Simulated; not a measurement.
# S4Te4, PBE: a self-consistent calculation at fixed positions

Program: an electronic-structure code (development build), plane waves with its own PAW datasets. The cell is a known structure type with other elements put in, at an estimated volume. It was generated, and needn't be a real material.

## Input

Lengths are in Å, energies in eV and positions fractional. Keys for the starting density, mixing and convergence are left out.

```yaml
crystal:
  lattice:
    - [0.0, 3.717052, 0.0]
    - [6.836372, -1.858526, 0.0]
    - [-0.257163, 1.858526, -8.393792]
  atoms:
    - { symbol: S, position: [0.65374, 0.12497, 0.81749] }
    - { symbol: S, position: [0.34626, 0.87503, 0.18251] }
    - { symbol: Te, position: [0.92917, 0.69017, 0.83183] }
    - { symbol: Te, position: [0.07083, 0.30983, 0.16817] }
    - { symbol: S, position: [0.11073, 0.77307, 0.55161] }
    - { symbol: S, position: [0.88927, 0.22693, 0.44839] }
    - { symbol: Te, position: [0.30659, 0.42726, 0.81408] }
    - { symbol: Te, position: [0.69341, 0.57274, 0.18592] }
kpoints:
  mp_grid: { grid: [5, 3, 2], shift: [0.5, 0.5, 0.5] }
magnetization:
  spin_polarized: false
scf:
  occupations: { method: fermi_dirac }
  lower_state_search: "off"
hamiltonian:
  pseudopotentials: { kind: paw }
  xc: pbe
basis:
  ecutwfc: 420
```

## Result

- Free energy: -31521.7932 eV per cell, -3940.2241 eV per atom (its zero depends on the PAW datasets)
- Energy extrapolated to zero smearing: -31521.6375 eV per cell
- Valence electrons: 88
- k-points at the start of the run: 15
- Spin: not polarised

Electrons near each atom are the smooth valence density's integral over a sphere (radii in Å: S 1.32, Te 1.40). The spheres may overlap, only waves up to 11 Å⁻¹ are summed, and the values aren't ionic charges.

| Atom | Electrons |
|---|---|
| S 1 | 5.02 |
| S 2 | 5.02 |
| Te 3 | 14.24 |
| Te 4 | 14.24 |
| S 5 | 5.02 |
| S 6 | 5.02 |
| Te 7 | 14.20 |
| Te 8 | 14.20 |

Long-wave Fourier components of the smooth valence density, as its integral over the cell times exp(-iG·r), in electrons:

| h k l | d, Å | Re | Im |
|---|---|---|---|
| 0 0 1 | 8.394 | 20.0 | 0.00 |
| 0 1 0 | 6.833 | -26.8 | 0.00 |
| 0 1 -1 | 5.380 | -5.01 | 0.00 |
| 0 1 1 | 5.221 | -19.8 | 0.00 |
| 0 0 2 | 4.197 | -27.0 | 0.00 |
| 0 1 -2 | 3.626 | 17.6 | 0.00 |
| 0 1 2 | 3.528 | 12.1 | 0.00 |
| 1 0 0 | 3.513 | 12.9 | 0.00 |
| 1 -1 1 | 3.513 | 12.9 | 0.00 |
| 1 0 1 | 3.502 | 7.02 | 0.00 |
| 1 -1 0 | 3.502 | 7.02 | 0.00 |
| 0 2 0 | 3.417 | -8.24 | 0.00 |
| 0 2 -1 | 3.199 | 0.66 | 0.00 |
| 0 2 1 | 3.131 | 4.62 | 0.00 |

This state isn't known to be the ground state.
